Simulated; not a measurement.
# NiO2Au2, r2SCAN with spin-orbit coupling: a self-consistent calculation at fixed positions

Program: an electronic-structure code (development build), plane waves with its own PAW datasets. The cell is a known structure type with other elements put in, then strained and with its atoms displaced. It was generated, and needn't be a real material.

## Input

Lengths are in Å, energies in eV and positions fractional. Keys for the starting density, mixing and convergence are left out.

```yaml
crystal:
  lattice:
    - [-0.054707, 2.912664, -0.028574]
    - [2.530448, -1.50371, 0.072716]
    - [-1.047586, 1.550845, -7.765362]
  atoms:
    - { symbol: Ni, position: [0.014244, 0.0273, 0.998369], spin: 2, spin_axis: [0.57318, -0.80872, 0.13204] }
    - { symbol: O, position: [0.37726, 0.628048, 0.874608] }
    - { symbol: O, position: [0.574436, 0.320645, 0.130508] }
    - { symbol: Au, position: [0.792668, 0.197871, 0.634539] }
    - { symbol: Au, position: [0.190174, 0.759261, 0.358256] }
kpoints:
  mp_grid: { grid: [7, 7, 3], shift: [0.0, 0.0, 0.0] }
magnetization:
  noncollinear: true
  spin_orbit: true
scf:
  occupations: { method: gaussian, width: 0.1307 }
hamiltonian:
  pseudopotentials: { kind: paw_fr }
  xc: r2scan
basis:
  ecutwfc: 500
```

## Result

- Free energy: -33254.1537 eV per cell, -6650.8307 eV per atom (its zero depends on the PAW datasets)
- Energy extrapolated to zero smearing: -33254.1464 eV per cell
- Valence electrons: 68
- k-points at the start of the run: 147
- Spin: spinor wavefunctions
- Total spin moment of the cell: about (0.6, -0.8, 0.1) μB

Electrons near each atom are the smooth valence density's integral over a sphere (radii in Å: Ni 1.38, O 0.95, Au 1.40). The spheres may overlap, only waves up to 11 Å⁻¹ are summed, and the values aren't ionic charges. The spin moments are the program's own, under a smooth weight round each atom that overlaps its neighbours', so an atom can show some of a neighbour's spin and they needn't add up to the total.

| Atom | Electrons | Spin moment (x, y, z), μB |
|---|---|---|
| Ni 1 | 18.61 | 0.55, -0.78, 0.13 |
| O 2 | 5.70 | 0.09, -0.12, 0.02 |
| O 3 | 5.71 | 0.06, -0.08, 0.01 |
| Au 4 | 17.92 | 0.00, 0.00, 0.00 |
| Au 5 | 17.93 | -0.01, 0.01, 0.00 |

Long-wave Fourier components of the smooth valence density, as its integral over the cell times exp(-iG·r), in electrons:

| h k l | d, Å | Re | Im |
|---|---|---|---|
| 0 0 1 | 7.724 | 2.36 | -0.46 |
| 0 0 2 | 3.862 | 10.0 | 0.11 |
| 0 0 3 | 2.575 | 23.7 | 1.83 |
| 1 -1 1 | 2.553 | 10.3 | 1.07 |
| 1 -1 0 | 2.476 | -4.66 | 2.35 |
| 0 1 0 | 2.473 | 11.4 | -2.27 |
| 0 1 -1 | 2.467 | -3.20 | -3.78 |
| 1 0 0 | 2.464 | 12.0 | -1.70 |
| 1 0 1 | 2.418 | -6.42 | -2.43 |
| 1 -1 2 | 2.375 | 15.9 | 1.12 |
| 1 0 -1 | 2.283 | 13.6 | -2.04 |
| 0 1 1 | 2.257 | 15.0 | -1.18 |
| 0 1 -2 | 2.244 | 32.7 | 0.35 |
| 1 -1 -1 | 2.201 | 31.5 | -0.77 |

This state isn't known to be the ground state.
